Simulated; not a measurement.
# CeNi2Si2, r2SCAN: a self-consistent calculation at fixed positions

Program: an electronic-structure code (development build), plane waves with its own PAW datasets. The cell is a known structure type with other elements put in, at an estimated volume. It was generated, and needn't be a real material.

## Input

Lengths are in Å, energies in eV and positions fractional. Keys for the starting density, mixing and convergence are left out.

```yaml
crystal:
  lattice:
    - [0.0, 4.04484627, 0.0]
    - [4.04484627, 0.0, 0.0]
    - [2.02242363, 2.02242363, -4.81169697]
  atoms:
    - { symbol: Ce, position: [0.0, 0.0, 0.0] }
    - { symbol: Ni, position: [0.75, 0.25, 0.5] }
    - { symbol: Ni, position: [0.25, 0.75, 0.5] }
    - { symbol: Si, position: [0.371, 0.371, 0.258] }
    - { symbol: Si, position: [0.629, 0.629, 0.742] }
kpoints:
  mp_grid: { grid: [5, 5, 4], shift: [0.0, 0.0, 0.5] }
magnetization:
  spin_polarized: false
scf:
  occupations: { method: fermi_dirac }
  lower_state_search: standard
hamiltonian:
  pseudopotentials: { kind: paw }
  xc: r2scan
basis:
  ecutwfc: 500
```

## Result

- Free energy: -19562.4724 eV per cell, -3912.4945 eV per atom (its zero depends on the PAW datasets)
- Energy extrapolated to zero smearing: -19562.3776 eV per cell
- Valence electrons: 56
- k-points at the start of the run: 30
- Spin: not polarised

Electrons near each atom are the smooth valence density's integral over a sphere (radii in Å: Ce 1.40, Ni 1.38, Si 1.40). The spheres may overlap, only waves up to 11 Å⁻¹ are summed, and the values aren't ionic charges.

| Atom | Electrons |
|---|---|
| Ce 1 | 9.30 |
| Ni 2 | 17.93 |
| Ni 3 | 17.93 |
| Si 4 | 3.66 |
| Si 5 | 3.66 |

Long-wave Fourier components of the smooth valence density, as its integral over the cell times exp(-iG·r), in electrons:

| h k l | d, Å | Re | Im |
|---|---|---|---|
| 0 0 1 | 4.812 | -24.3 | 0.00 |
| 0 1 0 | 3.729 | 3.75 | 0.00 |
| 0 1 1 | 3.729 | 3.75 | 0.00 |
| 1 0 0 | 3.729 | 3.75 | 0.00 |
| 1 0 1 | 3.729 | 3.75 | 0.00 |
| 1 1 1 | 2.860 | -20.8 | 0.00 |
| 1 -1 0 | 2.860 | -20.8 | 0.00 |
| 0 1 2 | 2.513 | 3.94 | 0.00 |
| 0 1 -1 | 2.513 | 3.94 | 0.00 |
| 1 0 2 | 2.513 | 3.94 | 0.00 |
| 1 0 -1 | 2.513 | 3.94 | 0.00 |
| 1 -1 1 | 2.459 | 27.3 | 0.00 |
| 1 -1 -1 | 2.459 | 27.3 | 0.00 |
| 1 1 0 | 2.459 | 27.3 | 0.00 |

This state isn't known to be the ground state.
